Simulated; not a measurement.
# PdCs2I6Br, PBE: a self-consistent calculation at fixed positions

Program: an electronic-structure code (development build), plane waves with its own PAW datasets. The cell is a crystal's, with a point defect. It was generated, and needn't be a real material.

## Input

Lengths are in Å, energies in eV and positions fractional. Keys for the starting density, mixing and convergence are left out.

```yaml
crystal:
  lattice:
    - [-0.009924, 5.821095, 5.811324]
    - [5.804339, -0.004225, 5.805626]
    - [5.809852, 5.82091, -0.009739]
  atoms:
    - { symbol: Pd, position: [0.007485, 0.973419, 0.012731] }
    - { symbol: Cs, position: [0.240959, 0.255268, 0.242896] }
    - { symbol: Cs, position: [0.730969, 0.748673, 0.747845] }
    - { symbol: I, position: [0.761439, 0.232273, 0.229581] }
    - { symbol: I, position: [0.259057, 0.751471, 0.224492] }
    - { symbol: I, position: [0.240268, 0.766112, 0.756166] }
    - { symbol: I, position: [0.769402, 0.233603, 0.756876] }
    - { symbol: I, position: [0.226868, 0.26216, 0.756941] }
    - { symbol: I, position: [0.751856, 0.75492, 0.250844] }
    - { symbol: Br, position: [0.334463, 0.55551, 0.578859] }
kpoints:
  mp_grid: { grid: [3, 3, 3], shift: [0.5, 0.0, 0.5] }
magnetization:
  spin_polarized: false
scf:
  occupations: { method: fermi_dirac, width: 0.0527 }
  lower_state_search: "off"
hamiltonian:
  pseudopotentials: { kind: paw }
  xc: pbe
basis:
  ecutwfc: 420
```

## Result

- Free energy: -66179.3695 eV per cell, -6617.9370 eV per atom (its zero depends on the PAW datasets)
- Energy extrapolated to zero smearing: -66179.3314 eV per cell
- Valence electrons: 145
- k-points at the start of the run: 14
- Spin: not polarised

Electrons near each atom are the smooth valence density's integral over a sphere (radii in Å: Pd 1.40, Cs 1.40, I 1.40, Br 1.40). The spheres may overlap, only waves up to 11 Å⁻¹ are summed, and the values aren't ionic charges.

| Atom | Electrons |
|---|---|
| Pd 1 | 17.19 |
| Cs 2 | 6.68 |
| Cs 3 | 6.68 |
| I 4 | 15.07 |
| I 5 | 15.11 |
| I 6 | 15.19 |
| I 7 | 15.07 |
| I 8 | 15.12 |
| I 9 | 15.08 |
| Br 10 | 6.32 |

Long-wave Fourier components of the smooth valence density, as its integral over the cell times exp(-iG·r), in electrons:

| h k l | d, Å | Re | Im |
|---|---|---|---|
| 1 0 0 | 6.722 | 18.3 | -5.36 |
| 0 0 1 | 6.722 | 17.6 | 1.55 |
| 0 1 0 | 6.713 | 14.6 | 4.73 |
| 1 1 1 | 6.707 | 18.4 | -0.16 |
| 1 0 1 | 5.823 | 36.7 | 2.52 |
| 1 1 0 | 5.813 | 36.2 | 2.71 |
| 0 1 1 | 5.812 | 35.9 | -3.49 |
| 1 0 -1 | 4.116 | -1.29 | 0.51 |
| 0 1 -1 | 4.115 | 2.31 | 3.71 |
| 1 -1 0 | 4.115 | -0.91 | 8.81 |
| 2 1 1 | 4.113 | -0.17 | 7.14 |
| 1 1 2 | 4.112 | 3.32 | -5.51 |
| 1 2 1 | 4.105 | 2.82 | 5.13 |
| 2 0 1 | 3.511 | 13.6 | -4.78 |

This state isn't known to be the ground state.
